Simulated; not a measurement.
# Zr2Ge2Te7Se, r2SCAN: a self-consistent calculation at fixed positions

Program: an electronic-structure code (development build), plane waves with its own PAW datasets. The cell is a crystal's, with a point defect. It was generated, and needn't be a real material.

## Input

Lengths are in Å, energies in eV and positions fractional. Keys for the starting density, mixing and convergence are left out.

```yaml
crystal:
  lattice:
    - [3.833305, 0.006191, -0.023984]
    - [1.904261, -7.769327, -0.017616]
    - [0.066271, -0.007765, -10.599939]
  atoms:
    - { symbol: Zr, position: [0.357074, 0.315752, 0.221043] }
    - { symbol: Zr, position: [0.659588, 0.70165, 0.727978] }
    - { symbol: Ge, position: [0.221885, 0.555965, 0.02729] }
    - { symbol: Ge, position: [0.75927, 0.469303, 0.549064] }
    - { symbol: Te, position: [0.989038, 0.032372, 0.245925] }
    - { symbol: Te, position: [0.995653, 0.986295, 0.758906] }
    - { symbol: Te, position: [0.89783, 0.194948, 0.051857] }
    - { symbol: Te, position: [0.104184, 0.792818, 0.537404] }
    - { symbol: Te, position: [0.695251, 0.549268, 0.309332] }
    - { symbol: Te, position: [0.252301, 0.448165, 0.803889] }
    - { symbol: Se, position: [0.35389, 0.228727, 0.499929] }
    - { symbol: Te, position: [0.641773, 0.776138, 0.988573] }
kpoints:
  mp_grid: { grid: [5, 3, 2], shift: [0.5, 0.5, 0.5] }
magnetization:
  spin_polarized: false
scf:
  occupations: { method: fermi_dirac }
  lower_state_search: "off"
hamiltonian:
  pseudopotentials: { kind: paw }
  xc: r2scan
basis:
  ecutwfc: 500
```

## Result

- Free energy: -71442.5849 eV per cell, -5953.5487 eV per atom (its zero depends on the PAW datasets)
- Energy extrapolated to zero smearing: -71442.5786 eV per cell
- Valence electrons: 180
- k-points at the start of the run: 15
- Spin: not polarised

Electrons near each atom are the smooth valence density's integral over a sphere (radii in Å: Zr 1.40, Ge 1.40, Te 1.40, Se 1.40). The spheres may overlap, only waves up to 11 Å⁻¹ are summed, and the values aren't ionic charges.

| Atom | Electrons |
|---|---|
| Zr 1 | 10.18 |
| Zr 2 | 10.22 |
| Ge 3 | 13.09 |
| Ge 4 | 12.84 |
| Te 5 | 14.33 |
| Te 6 | 14.12 |
| Te 7 | 14.39 |
| Te 8 | 14.19 |
| Te 9 | 14.32 |
| Te 10 | 14.31 |
| Se 11 | 14.90 |
| Te 12 | 14.28 |

Long-wave Fourier components of the smooth valence density, as its integral over the cell times exp(-iG·r), in electrons:

| h k l | d, Å | Re | Im |
|---|---|---|---|
| 0 0 1 | 10.599 | 0.98 | 1.78 |
| 0 1 0 | 7.772 | -18.2 | 0.31 |
| 0 1 1 | 6.272 | -18.4 | 2.24 |
| 0 1 -1 | 6.263 | 23.5 | 4.43 |
| 0 0 2 | 5.300 | 6.62 | -11.0 |
| 0 1 2 | 4.382 | -14.4 | -2.78 |
| 0 1 -2 | 4.376 | -6.14 | 9.22 |
| 0 2 0 | 3.886 | 5.56 | -5.08 |
| 1 0 0 | 3.724 | 15.1 | -0.27 |
| 1 1 0 | 3.719 | 11.6 | 1.31 |
| 0 2 1 | 3.650 | -13.5 | -8.84 |
| 0 2 -1 | 3.647 | 16.8 | -10.7 |
| 0 0 3 | 3.533 | -3.76 | 2.22 |
| 1 0 1 | 3.527 | 10.2 | 3.32 |

This state isn't known to be the ground state.
